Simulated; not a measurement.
# ISr2N, PBE: a self-consistent calculation at fixed positions

Program: an electronic-structure code (development build), plane waves with its own PAW datasets. The cell is strained, with displaced atoms. It was generated, and needn't be a real material.

## Input

Lengths are in Å, energies in eV and positions fractional. Keys for the starting density, mixing and convergence are left out.

```yaml
crystal:
  lattice:
    - [3.885519, -0.020163, 0.043714]
    - [-1.960221, 3.41551, -0.051458]
    - [0.095523, -2.335872, 7.393339]
  atoms:
    - { symbol: I, position: [0.079996, 0.052381, 0.002848] }
    - { symbol: Sr, position: [0.191279, 0.435054, 0.697256] }
    - { symbol: Sr, position: [0.737552, 0.499861, 0.329499] }
    - { symbol: "N", position: [0.528926, 0.060784, 0.483384] }
kpoints:
  mp_grid: { grid: [5, 6, 3], shift: [0.5, 0.5, 0.5] }
magnetization:
  spin_polarized: false
scf:
  occupations: { method: fermi_dirac }
  lower_state_search: "off"
hamiltonian:
  pseudopotentials: { kind: paw }
  xc: pbe
basis:
  ecutwfc: 420
```

## Result

- Free energy: -14988.7805 eV per cell, -3747.1951 eV per atom (its zero depends on the PAW datasets)
- Energy extrapolated to zero smearing: -14988.7805 eV per cell
- Valence electrons: 42
- k-points at the start of the run: 45
- Spin: not polarised

Electrons near each atom are the smooth valence density's integral over a sphere (radii in Å: I 1.40, Sr 1.40, N 1.02). The spheres may overlap, only waves up to 11 Å⁻¹ are summed, and the values aren't ionic charges.

| Atom | Electrons |
|---|---|
| I 1 | 15.27 |
| Sr 2 | 8.15 |
| Sr 3 | 8.30 |
| N 4 | 4.71 |

Long-wave Fourier components of the smooth valence density, as its integral over the cell times exp(-iG·r), in electrons:

| h k l | d, Å | Re | Im |
|---|---|---|---|
| 0 0 1 | 7.371 | 3.63 | -0.25 |
| 0 0 2 | 3.686 | 8.28 | 1.78 |
| 0 1 -1 | 3.374 | 9.22 | -0.94 |
| 1 -1 0 | 3.336 | 7.66 | -2.73 |
| 1 0 0 | 3.327 | 7.30 | -4.25 |
| 1 -1 1 | 3.266 | 4.72 | -0.31 |
| 0 1 0 | 3.238 | 3.98 | -6.93 |
| 1 0 -1 | 3.205 | 3.81 | -9.02 |
| 0 1 -2 | 2.922 | 19.3 | -2.21 |
| 1 0 1 | 2.885 | 19.5 | -4.14 |
| 1 -1 -1 | 2.853 | 20.8 | -0.34 |
| 1 -1 2 | 2.728 | 11.8 | -3.99 |
| 0 1 1 | 2.676 | 10.2 | -1.67 |
| 1 0 -2 | 2.662 | 9.87 | -1.04 |

This state isn't known to be the ground state.
